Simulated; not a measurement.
# Lu2Cu2As4, PBE: a self-consistent calculation at fixed positions

Program: an electronic-structure code (development build), plane waves with its own PAW datasets. The cell is a known structure type with other elements put in, then strained and with its atoms displaced. It was generated, and needn't be a real material.

## Input

Lengths are in Å, energies in eV and positions fractional. Keys for the starting density, mixing and convergence are left out.

```yaml
crystal:
  lattice:
    - [3.977787, 0.012579, 0.013226]
    - [0.012579, 3.954576, -0.027418]
    - [0.030726, -0.063696, 9.182424]
  atoms:
    - { symbol: Lu, position: [0.231567, 0.254847, 0.773682] }
    - { symbol: Lu, position: [0.792399, 0.707833, 0.248476] }
    - { symbol: Cu, position: [0.769126, 0.245192, 0.984408] }
    - { symbol: Cu, position: [0.179063, 0.806904, 0.005488] }
    - { symbol: As, position: [0.698151, 0.271832, 0.492658] }
    - { symbol: As, position: [0.296619, 0.70948, 0.500602] }
    - { symbol: As, position: [0.239247, 0.280819, 0.155441] }
    - { symbol: As, position: [0.729338, 0.764115, 0.817331] }
kpoints:
  mp_grid: { grid: [5, 5, 2], shift: [0.5, 0.0, 0.5] }
magnetization:
  spin_polarized: false
scf:
  occupations: { method: fermi_dirac }
  lower_state_search: "off"
hamiltonian:
  pseudopotentials: { kind: paw }
  xc: pbe
basis:
  ecutwfc: 420
```

## Result

- Free energy: -62144.1428 eV per cell, -7768.0178 eV per atom (its zero depends on the PAW datasets)
- Energy extrapolated to zero smearing: -62144.1192 eV per cell
- Valence electrons: 148
- k-points at the start of the run: 25
- Spin: not polarised

Electrons near each atom are the smooth valence density's integral over a sphere (radii in Å: Lu 1.40, Cu 1.40, As 1.40). The spheres may overlap, only waves up to 11 Å⁻¹ are summed, and the values aren't ionic charges.

| Atom | Electrons |
|---|---|
| Lu 1 | 22.97 |
| Lu 2 | 22.97 |
| Cu 3 | 18.88 |
| Cu 4 | 18.90 |
| As 5 | 14.10 |
| As 6 | 14.09 |
| As 7 | 14.42 |
| As 8 | 14.33 |

Long-wave Fourier components of the smooth valence density, as its integral over the cell times exp(-iG·r), in electrons:

| h k l | d, Å | Re | Im |
|---|---|---|---|
| 0 0 1 | 9.182 | 25.8 | 1.49 |
| 0 0 2 | 4.591 | 4.36 | 6.65 |
| 1 0 0 | 3.978 | 8.59 | 0.72 |
| 0 1 0 | 3.954 | -5.40 | -1.80 |
| 1 0 1 | 3.659 | 31.6 | -7.60 |
| 0 1 -1 | 3.650 | -9.68 | -12.0 |
| 1 0 -1 | 3.641 | -0.16 | 1.86 |
| 0 1 1 | 3.614 | 28.4 | 2.16 |
| 0 0 3 | 3.061 | -19.2 | -2.01 |
| 0 1 -2 | 3.017 | 13.4 | -6.05 |
| 1 0 2 | 3.016 | -20.1 | -3.71 |
| 1 0 -2 | 2.996 | 12.2 | -0.67 |
| 0 1 2 | 2.976 | 0.32 | -1.91 |
| 1 1 0 | 2.813 | -4.88 | 0.83 |

This state isn't known to be the ground state.
